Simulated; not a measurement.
# CrS2Li, HSE06: a self-consistent calculation at fixed positions

Program: an electronic-structure code (development build), plane waves with its own PAW datasets. The cell matches entry 4344371 of the Crystallography Open Database, at 0.996 times its volume per atom.

## Input

Lengths are in Å, energies in eV and positions fractional. Keys for the starting density, mixing and convergence are left out.

```yaml
crystal:
  lattice:
    - [3.45077839, 0.0, 0.0]
    - [-1.7253892, 2.98845796, 0.0]
    - [0.0, 0.0, 6.01090449]
  atoms:
    - { symbol: Cr, position: [0.0, 0.0, 0.0], spin: 3.0 }
    - { symbol: S, position: [0.3333, 0.6667, 0.2247], spin: 0.0 }
    - { symbol: S, position: [0.6667, 0.3333, 0.7753], spin: 0.0 }
    - { symbol: Li, position: [0.0, 0.0, 0.5], spin: 0.0 }
kpoints:
  mp_grid: { grid: [6, 6, 3], shift: [0, 0, 0] }
magnetization:
  spin_polarized: true
scf:
  occupations: { method: fermi_dirac }
hamiltonian:
  pseudopotentials: { kind: paw }
  xc: hse06
basis:
  ecutwfc: 420
```

## Result

- Free energy: -5391.5589 eV per cell, -1347.8897 eV per atom (its zero depends on the PAW datasets)
- Energy extrapolated to zero smearing: -5391.5589 eV per cell
- Valence electrons: 29
- k-points at the start of the run: 34
- Spin: collinear
- Total spin moment of the cell: about 3.0 μB

Electrons near each atom are the smooth valence density's integral over a sphere (radii in Å: Cr 1.40, S 1.32, Li 1.40). The spheres may overlap, only waves up to 11 Å⁻¹ are summed, and the values aren't ionic charges. The spin moments are the program's own, from other spheres that don't overlap.

| Atom | Electrons | Spin moment, μB |
|---|---|---|
| Cr 1 | 13.40 | 2.82 |
| S 2 | 5.50 | -0.06 |
| S 3 | 5.50 | -0.06 |
| Li 4 | 2.76 | 0.00 |

Long-wave Fourier components of the smooth valence density, as its integral over the cell times exp(-iG·r), in electrons:

| h k l | d, Å | Re | Im |
|---|---|---|---|
| 0 0 1 | 6.011 | 11.4 | 0.00 |
| 0 0 2 | 3.006 | 6.08 | 0.00 |
| 1 -1 0 | 2.989 | 8.48 | 0.00 |
| 0 1 0 | 2.989 | 8.48 | 0.00 |
| 1 0 0 | 2.989 | 8.48 | 0.00 |
| 1 -1 1 | 2.676 | 10.2 | 0.00 |
| 1 -1 -1 | 2.676 | 2.88 | 0.00 |
| 0 1 1 | 2.676 | 10.2 | 0.00 |
| 0 1 -1 | 2.676 | 2.88 | 0.00 |
| 1 0 1 | 2.676 | 2.88 | 0.00 |
| 1 0 -1 | 2.676 | 10.2 | 0.00 |
| 1 -1 2 | 2.119 | 10.1 | 0.00 |
| 1 -1 -2 | 2.119 | 8.93 | 0.00 |
| 0 1 2 | 2.119 | 10.1 | 0.00 |

This state isn't known to be the ground state. A hybrid can settle in a wrong state on a partly filled d or f shell, so these values are doubtful.
